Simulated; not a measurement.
# Y2Si2O7, a composed functional: a self-consistent calculation at fixed positions

Program: an electronic-structure code (development build), plane waves with its own PAW datasets. The cell matches entry 2013550 of the Crystallography Open Database, at 1.007 times its volume per atom.

## Input

Lengths are in Å, energies in eV and positions fractional. Keys for the starting density, mixing and convergence are left out.

```yaml
crystal:
  lattice:
    - [3.441443, 4.49006, 0.0]
    - [3.441443, -4.49006, 0.0]
    - [0.960679, 0.0, -4.629187]
  atoms:
    - { symbol: "Y", position: [0.30629, 0.69371, 0.0] }
    - { symbol: "Y", position: [0.69371, 0.30629, 0.0] }
    - { symbol: Si, position: [0.21793, 0.21793, 0.58666] }
    - { symbol: Si, position: [0.78207, 0.78207, 0.41334] }
    - { symbol: O, position: [0.0, 0.0, 0.5] }
    - { symbol: O, position: [0.3796, 0.3796, 0.2845] }
    - { symbol: O, position: [0.6204, 0.6204, 0.7155] }
    - { symbol: O, position: [0.38517, 0.08623, 0.7777] }
    - { symbol: O, position: [0.91377, 0.61483, 0.2223] }
    - { symbol: O, position: [0.61483, 0.91377, 0.2223] }
    - { symbol: O, position: [0.08623, 0.38517, 0.7777] }
kpoints:
  mp_grid: { grid: [4, 4, 4], shift: [0.0, 0.0, 0.0] }
magnetization:
  spin_polarized: false
scf:
  occupations: { method: fermi_dirac }
  lower_state_search: "off"
hamiltonian:
  pseudopotentials: { kind: paw }
  xc:
    exchange: { pbe: { weight: 1.0, kappa: 0.763, mu: 0.1407 } }
    correlation: lda
basis:
  ecutwfc: 420
```

## Result

- Free energy: -12959.0112 eV per cell, -1178.0919 eV per atom (its zero depends on the PAW datasets)
- Energy extrapolated to zero smearing: -12959.0112 eV per cell
- Valence electrons: 72
- k-points at the start of the run: 24
- Spin: not polarised

Electrons near each atom are the smooth valence density's integral over a sphere (radii in Å: Y 1.40, Si 1.40, O 0.95). The spheres may overlap, only waves up to 11 Å⁻¹ are summed, and the values aren't ionic charges.

| Atom | Electrons |
|---|---|
| Y 1 | 8.99 |
| Y 2 | 8.99 |
| Si 3 | 7.16 |
| Si 4 | 7.16 |
| O 5 | 5.99 |
| O 6 | 5.90 |
| O 7 | 5.90 |
| O 8 | 5.88 |
| O 9 | 5.88 |
| O 10 | 5.88 |
| O 11 | 5.88 |

Long-wave Fourier components of the smooth valence density, as its integral over the cell times exp(-iG·r), in electrons:

| h k l | d, Å | Re | Im |
|---|---|---|---|
| 0 1 0 | 5.390 | -6.14 | 0.00 |
| 1 0 0 | 5.390 | -6.14 | 0.00 |
| 0 0 1 | 4.629 | 7.62 | 0.00 |
| 1 -1 0 | 4.490 | 2.48 | 0.00 |
| 0 1 1 | 3.833 | -1.83 | 0.00 |
| 1 0 1 | 3.833 | -1.83 | 0.00 |
| 1 1 0 | 3.370 | -4.39 | 0.00 |
| 0 1 -1 | 3.260 | -13.3 | 0.00 |
| 1 0 -1 | 3.260 | -13.3 | 0.00 |
| 1 -1 1 | 3.223 | -18.3 | 0.00 |
| 1 -1 -1 | 3.223 | -18.3 | 0.00 |
| 1 1 1 | 3.033 | 17.0 | 0.00 |
| 1 -2 0 | 2.736 | 5.14 | 0.00 |
| 2 -1 0 | 2.736 | 5.14 | 0.00 |

This state isn't known to be the ground state.
